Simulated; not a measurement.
# Se8Cr4K4, PBE: a self-consistent calculation at fixed positions

Program: an electronic-structure code (development build), plane waves with its own PAW datasets. The cell is a slab in vacuum. It was generated, and needn't be a real material.

## Input

Lengths are in Å, energies in eV and positions fractional. Keys for the starting density, mixing and convergence are left out.

```yaml
crystal:
  lattice:
    - [3.90222, 0.0, 0.0]
    - [1.781443, -7.31112, 0.0]
    - [0.0, 0.0, 22.716339]
  atoms:
    - { symbol: Se, position: [0.636837, 0.160999, 0.046684] }
    - { symbol: Se, position: [0.161916, 0.121264, 0.187643] }
    - { symbol: Se, position: [0.69283, 0.085006, 0.324611] }
    - { symbol: Se, position: [0.291689, 0.050515, 0.46917] }
    - { symbol: Se, position: [0.823782, 0.772586, 0.127888] }
    - { symbol: Se, position: [0.370389, 0.757947, 0.259291] }
    - { symbol: Se, position: [0.946081, 0.711684, 0.404265] }
    - { symbol: Se, position: [0.464206, 0.673108, 0.544914] }
    - { symbol: Cr, position: [0.228979, 0.97001, 0.083054] }
    - { symbol: Cr, position: [0.775325, 0.926011, 0.227637] }
    - { symbol: Cr, position: [0.317933, 0.907027, 0.365025] }
    - { symbol: Cr, position: [0.885271, 0.849113, 0.504412] }
    - { symbol: K, position: [0.955733, 0.489233, 0.017143] }
    - { symbol: K, position: [0.483401, 0.454324, 0.156121] }
    - { symbol: K, position: [0.049383, 0.427529, 0.291859] }
    - { symbol: K, position: [0.605112, 0.37452, 0.43408] }
kpoints:
  mp_grid: { grid: [5, 3, 1], shift: [0.0, 0.5, 0.0] }
magnetization:
  spin_polarized: false
scf:
  occupations: { method: fermi_dirac }
  lower_state_search: "off"
hamiltonian:
  pseudopotentials: { kind: paw }
  xc: pbe
basis:
  ecutwfc: 420
```

## Result

- Free energy: -63419.9302 eV per cell, -3963.7456 eV per atom (its zero depends on the PAW datasets)
- Energy extrapolated to zero smearing: -63419.4716 eV per cell
- Valence electrons: 220
- k-points at the start of the run: 8
- Spin: not polarised

Electrons near each atom are the smooth valence density's integral over a sphere (radii in Å: Se 1.40, Cr 1.40, K 1.40). The spheres may overlap, only waves up to 11 Å⁻¹ are summed, and the values aren't ionic charges.

| Atom | Electrons |
|---|---|
| Se 1 | 15.03 |
| Se 2 | 15.07 |
| Se 3 | 15.14 |
| Se 4 | 15.05 |
| Se 5 | 15.08 |
| Se 6 | 15.19 |
| Se 7 | 15.09 |
| Se 8 | 14.93 |
| Cr 9 | 13.10 |
| Cr 10 | 13.46 |
| Cr 11 | 13.28 |
| Cr 12 | 13.18 |
| K 13 | 7.84 |
| K 14 | 7.91 |
| K 15 | 7.88 |
| K 16 | 7.87 |

Long-wave Fourier components of the smooth valence density, as its integral over the cell times exp(-iG·r), in electrons:

| h k l | d, Å | Re | Im |
|---|---|---|---|
| 0 0 1 | 22.716 | -25.6 | -119 |
| 0 0 2 | 11.358 | 18.9 | -10.8 |
| 0 0 3 | 7.572 | -21.6 | -23.6 |
| 0 1 0 | 7.311 | 52.7 | 36.0 |
| 0 1 1 | 6.960 | 9.75 | -69.0 |
| 0 1 -1 | 6.960 | -17.4 | 6.58 |
| 0 1 2 | 6.148 | -3.16 | 1.89 |
| 0 1 -2 | 6.148 | -5.19 | 3.14 |
| 0 0 4 | 5.679 | 15.6 | -13.6 |
| 0 1 3 | 5.260 | -17.5 | -33.0 |
| 0 1 -3 | 5.260 | 2.58 | -7.99 |
| 0 0 5 | 4.543 | -9.50 | -8.39 |
| 0 1 4 | 4.485 | 7.68 | -7.92 |
| 0 1 -4 | 4.485 | -0.99 | 0.06 |

This state isn't known to be the ground state.
